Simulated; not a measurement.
# BiRb2MoTe6, PBE with spin-orbit coupling: a self-consistent calculation at fixed positions

Program: an electronic-structure code (development build), plane waves with its own PAW datasets. The cell is a known structure type with other elements put in, at an estimated volume. It was generated, and needn't be a real material.

## Input

Lengths are in Å, energies in eV and positions fractional. Keys for the starting density, mixing and convergence are left out.

```yaml
crystal:
  lattice:
    - [0.0, 5.35793, 5.35793]
    - [5.35793, 0.0, 5.35793]
    - [5.35793, 5.35793, 0.0]
  atoms:
    - { symbol: Bi, position: [0.0, 0.0, 0.0] }
    - { symbol: Rb, position: [0.25, 0.25, 0.25] }
    - { symbol: Rb, position: [0.75, 0.75, 0.75] }
    - { symbol: Mo, position: [0.5, 0.5, 0.5] }
    - { symbol: Te, position: [0.76, 0.24, 0.24] }
    - { symbol: Te, position: [0.24, 0.76, 0.24] }
    - { symbol: Te, position: [0.24, 0.76, 0.76] }
    - { symbol: Te, position: [0.76, 0.24, 0.76] }
    - { symbol: Te, position: [0.24, 0.24, 0.76] }
    - { symbol: Te, position: [0.76, 0.76, 0.24] }
kpoints:
  mp_grid: { grid: [3, 3, 3], shift: [0.0, 0.0, 0.0] }
magnetization:
  noncollinear: true
  spin_orbit: true
scf:
  occupations: { method: fermi_dirac }
hamiltonian:
  pseudopotentials: { kind: paw_fr }
  xc: pbe
basis:
  ecutwfc: 420
```

## Result

- Free energy: -65822.7160 eV per cell, -6582.2716 eV per atom (its zero depends on the PAW datasets)
- Energy extrapolated to zero smearing: -65822.5800 eV per cell
- Valence electrons: 143
- k-points at the start of the run: 4
- Spin: spinor wavefunctions, with every site's spin moment under 0.01 μB

Electrons near each atom are the smooth valence density's integral over a sphere (radii in Å: Bi 1.40, Rb 1.40, Mo 1.40, Te 1.40). The spheres may overlap, only waves up to 11 Å⁻¹ are summed, and the values aren't ionic charges.

| Atom | Electrons |
|---|---|
| Bi 1 | 13.53 |
| Rb 2 | 7.47 |
| Rb 3 | 7.47 |
| Mo 4 | 12.46 |
| Te 5 | 14.25 |
| Te 6 | 14.25 |
| Te 7 | 14.25 |
| Te 8 | 14.25 |
| Te 9 | 14.25 |
| Te 10 | 14.25 |

Long-wave Fourier components of the smooth valence density, as its integral over the cell times exp(-iG·r), in electrons:

| h k l | d, Å | Re | Im |
|---|---|---|---|
| 0 0 1 | 6.187 | 5.80 | 0.00 |
| 0 1 0 | 6.187 | 5.80 | 0.00 |
| 1 0 0 | 6.187 | 5.80 | 0.00 |
| 1 1 1 | 6.187 | 5.80 | 0.00 |
| 0 1 1 | 5.358 | 36.4 | 0.00 |
| 1 0 1 | 5.358 | 36.4 | 0.00 |
| 1 1 0 | 5.358 | 36.4 | 0.00 |
| 1 2 1 | 3.789 | 7.58 | 0.00 |
| 2 1 1 | 3.789 | 7.58 | 0.00 |
| 0 1 -1 | 3.789 | 7.58 | 0.00 |
| 1 0 -1 | 3.789 | 7.58 | 0.00 |
| 1 1 2 | 3.789 | 7.58 | 0.00 |
| 1 -1 0 | 3.789 | 7.58 | 0.00 |
| 1 1 -1 | 3.231 | -1.02 | 0.00 |

This state isn't known to be the ground state.
